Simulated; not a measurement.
# Si2Se2Zr2, a composed functional: a self-consistent calculation at fixed positions

Program: an electronic-structure code (development build), plane waves with its own PAW datasets. The cell is a known structure type with other elements put in, at an estimated volume. It was generated, and needn't be a real material.

## Input

Lengths are in Å, energies in eV and positions fractional. Keys for the starting density, mixing and convergence are left out.

```yaml
crystal:
  lattice:
    - [3.665834, 0.0, 0.0]
    - [0.0, 3.665834, 0.0]
    - [0.0, 0.0, 8.33332]
  atoms:
    - { symbol: Si, position: [0.0, 0.0, 0.0] }
    - { symbol: Si, position: [0.5, 0.5, 0.0] }
    - { symbol: Se, position: [0.0, 0.5, 0.622] }
    - { symbol: Se, position: [0.5, 0.0, 0.378] }
    - { symbol: Zr, position: [0.0, 0.5, 0.271] }
    - { symbol: Zr, position: [0.5, 0.0, 0.729] }
kpoints:
  mp_grid: { grid: [5, 5, 2], shift: [0.5, 0.5, 0.0] }
magnetization:
  spin_polarized: false
scf:
  occupations: { method: fermi_dirac }
  lower_state_search: "off"
hamiltonian:
  pseudopotentials: { kind: paw }
  xc: { exchange: r2scan, correlation: pbesol }
basis:
  ecutwfc: 500
```

## Result

- Free energy: -20662.0241 eV per cell, -3443.6707 eV per atom (its zero depends on the PAW datasets)
- Energy extrapolated to zero smearing: -20661.9950 eV per cell
- Valence electrons: 64
- k-points at the start of the run: 12
- Spin: not polarised

Electrons near each atom are the smooth valence density's integral over a sphere (radii in Å: Si 1.40, Se 1.40, Zr 1.40). The spheres may overlap, only waves up to 11 Å⁻¹ are summed, and the values aren't ionic charges.

| Atom | Electrons |
|---|---|
| Si 1 | 3.44 |
| Si 2 | 3.44 |
| Se 3 | 15.33 |
| Se 4 | 15.33 |
| Zr 5 | 9.99 |
| Zr 6 | 9.99 |

Long-wave Fourier components of the smooth valence density, as its integral over the cell times exp(-iG·r), in electrons:

| h k l | d, Å | Re | Im |
|---|---|---|---|
| 0 0 1 | 8.333 | -17.7 | 0.00 |
| 0 0 2 | 4.167 | -10.3 | 0.00 |
| 0 1 1 | 3.356 | 0.00 | -3.06 |
| 0 1 -1 | 3.356 | 0.00 | 3.06 |
| 1 0 1 | 3.356 | 0.00 | 3.06 |
| 1 0 -1 | 3.356 | 0.00 | -3.06 |
| 0 0 3 | 2.778 | 19.3 | 0.00 |
| 0 1 2 | 2.752 | 0.00 | 18.0 |
| 0 1 -2 | 2.752 | 0.00 | -18.0 |
| 1 0 2 | 2.752 | 0.00 | -18.0 |
| 1 0 -2 | 2.752 | 0.00 | 18.0 |
| 1 1 0 | 2.592 | -28.2 | 0.00 |
| 1 -1 0 | 2.592 | -28.2 | 0.00 |
| 1 1 1 | 2.475 | 15.9 | 0.00 |

This state isn't known to be the ground state.
